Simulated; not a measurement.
# CH4, ωPBEh: a self-consistent calculation at fixed positions

Program: an electronic-structure code (development build), plane waves with its own PAW datasets. The system is an isolated atom, molecule or cluster in a periodic box.

## Input

Lengths are in Å, energies in eV and positions fractional. Keys for the starting density, mixing and convergence are left out.

```yaml
crystal:
  lattice:
    - [10.200897, 0.0, 0.0]
    - [0.0, 10.28716, 0.0]
    - [0.0, 0.0, 10.271049]
  atoms:
    - { symbol: C, position: [0.515556256, 0.504884324, 0.478976109] }
    - { symbol: H, position: [0.516594889, 0.419431932, 0.420089868] }
    - { symbol: H, position: [0.422978832, 0.5206814, 0.523278833] }
    - { symbol: H, position: [0.577021168, 0.48486857, 0.579910132] }
    - { symbol: H, position: [0.546920274, 0.580568068, 0.428786927] }
kpoints:
  mp_grid: { grid: [1, 1, 1], shift: [0, 0, 0] }
magnetization:
  spin_polarized: false
scf:
  occupations: { method: fermi_dirac }
hamiltonian:
  pseudopotentials: { kind: paw }
  xc: wpbeh
basis:
  ecutwfc: 420
```

## Result

- Free energy: -315.5206 eV per cell, -63.1041 eV per atom (its zero depends on the PAW datasets)
- Valence electrons: 8
- k-points at the start of the run: 1
- Spin: not polarised

Electrons near each atom are the smooth valence density's integral over a sphere (radii in Å: C 1.06, H 0.66). The spheres may overlap, only waves up to 11 Å⁻¹ are summed, and the values aren't ionic charges.

| Atom | Electrons |
|---|---|
| C 1 | 4.64 |
| H 2 | 0.90 |
| H 3 | 0.91 |
| H 4 | 0.73 |
| H 5 | 1.01 |

Long-wave Fourier components of the smooth valence density, as its integral over the cell times exp(-iG·r), in electrons:

| h k l | d, Å | Re | Im |
|---|---|---|---|
| 0 1 0 | 10.287 | -7.43 | 0.15 |
| 0 0 1 | 10.271 | -7.32 | -0.78 |
| 1 0 0 | 10.201 | -7.38 | 0.76 |
| 0 1 1 | 7.268 | 6.83 | 0.50 |
| 0 1 -1 | 7.268 | 6.79 | -0.82 |
| 1 1 0 | 7.243 | 6.86 | -0.81 |
| 1 -1 0 | 7.243 | 6.85 | -0.56 |
| 1 0 1 | 7.238 | 6.82 | 0.14 |
| 1 0 -1 | 7.238 | 6.71 | -1.43 |
| 1 1 1 | 5.920 | -6.34 | 0.10 |
| 1 1 -1 | 5.920 | -6.25 | 1.34 |
| 1 -1 1 | 5.920 | -6.32 | -0.27 |
| 1 -1 -1 | 5.920 | -6.26 | 1.17 |
| 0 2 0 | 5.144 | 5.97 | -0.26 |

This state isn't known to be the ground state.
